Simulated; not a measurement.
# Na4HgAs2, a composed functional: a self-consistent calculation at fixed positions

Program: an electronic-structure code (development build), plane waves with its own PAW datasets. The cell is a known structure type with other elements put in, then strained and with its atoms displaced. It was generated, and needn't be a real material.

## Input

Lengths are in Å, energies in eV and positions fractional. Keys for the starting density, mixing and convergence are left out.

```yaml
crystal:
  lattice:
    - [5.118332, -0.011785, -0.032239]
    - [-2.569372, 4.438882, -0.0028]
    - [-0.047801, -2.992325, 8.641995]
  atoms:
    - { symbol: Na, position: [0.181923, 0.397435, 0.618475] }
    - { symbol: Na, position: [0.798114, 0.584876, 0.383043] }
    - { symbol: Hg, position: [0.005221, 0.025559, 0.007451] }
    - { symbol: As, position: [0.126935, 0.198988, 0.293578] }
    - { symbol: As, position: [0.904659, 0.791836, 0.71974] }
    - { symbol: Na, position: [0.421506, 0.852971, 0.211229] }
    - { symbol: Na, position: [0.61325, 0.191333, 0.786096] }
kpoints:
  mp_grid: { grid: [4, 4, 2], shift: [0.5, 0.0, 0.5] }
magnetization:
  spin_polarized: false
scf:
  occupations: { method: fermi_dirac }
  lower_state_search: "off"
hamiltonian:
  pseudopotentials: { kind: paw }
  xc: { exchange: r2scan, correlation: pbesol }
basis:
  ecutwfc: 500
```

## Result

- Free energy: -29547.9860 eV per cell, -4221.1409 eV per atom (its zero depends on the PAW datasets)
- Energy extrapolated to zero smearing: -29547.9859 eV per cell
- Valence electrons: 86
- k-points at the start of the run: 16
- Spin: not polarised

Electrons near each atom are the smooth valence density's integral over a sphere (radii in Å: Na 1.40, Hg 1.40, As 1.40). The spheres may overlap, only waves up to 11 Å⁻¹ are summed, and the values aren't ionic charges.

| Atom | Electrons |
|---|---|
| Na 1 | 8.27 |
| Na 2 | 8.27 |
| Hg 3 | 18.68 |
| As 4 | 14.15 |
| As 5 | 14.13 |
| Na 6 | 8.25 |
| Na 7 | 8.25 |

Long-wave Fourier components of the smooth valence density, as its integral over the cell times exp(-iG·r), in electrons:

| h k l | d, Å | Re | Im |
|---|---|---|---|
| 0 0 1 | 8.629 | 3.48 | -0.50 |
| 1 -1 0 | 4.382 | 26.2 | -1.01 |
| 0 1 -1 | 4.375 | 29.8 | 1.56 |
| 1 0 0 | 4.349 | 27.7 | -0.72 |
| 0 0 2 | 4.314 | -18.7 | 0.17 |
| 1 0 -1 | 4.205 | 18.5 | -1.92 |
| 1 -1 1 | 4.192 | 14.7 | -0.08 |
| 0 1 0 | 4.183 | 17.1 | -3.93 |
| 1 -1 -1 | 3.673 | -4.44 | 3.82 |
| 0 1 -2 | 3.672 | -6.09 | -0.42 |
| 1 0 1 | 3.626 | -9.07 | 2.79 |
| 1 0 -2 | 3.389 | 19.5 | 0.41 |
| 1 -1 2 | 3.360 | 20.1 | 5.63 |
| 0 1 1 | 3.353 | 18.6 | -3.58 |

This state isn't known to be the ground state.
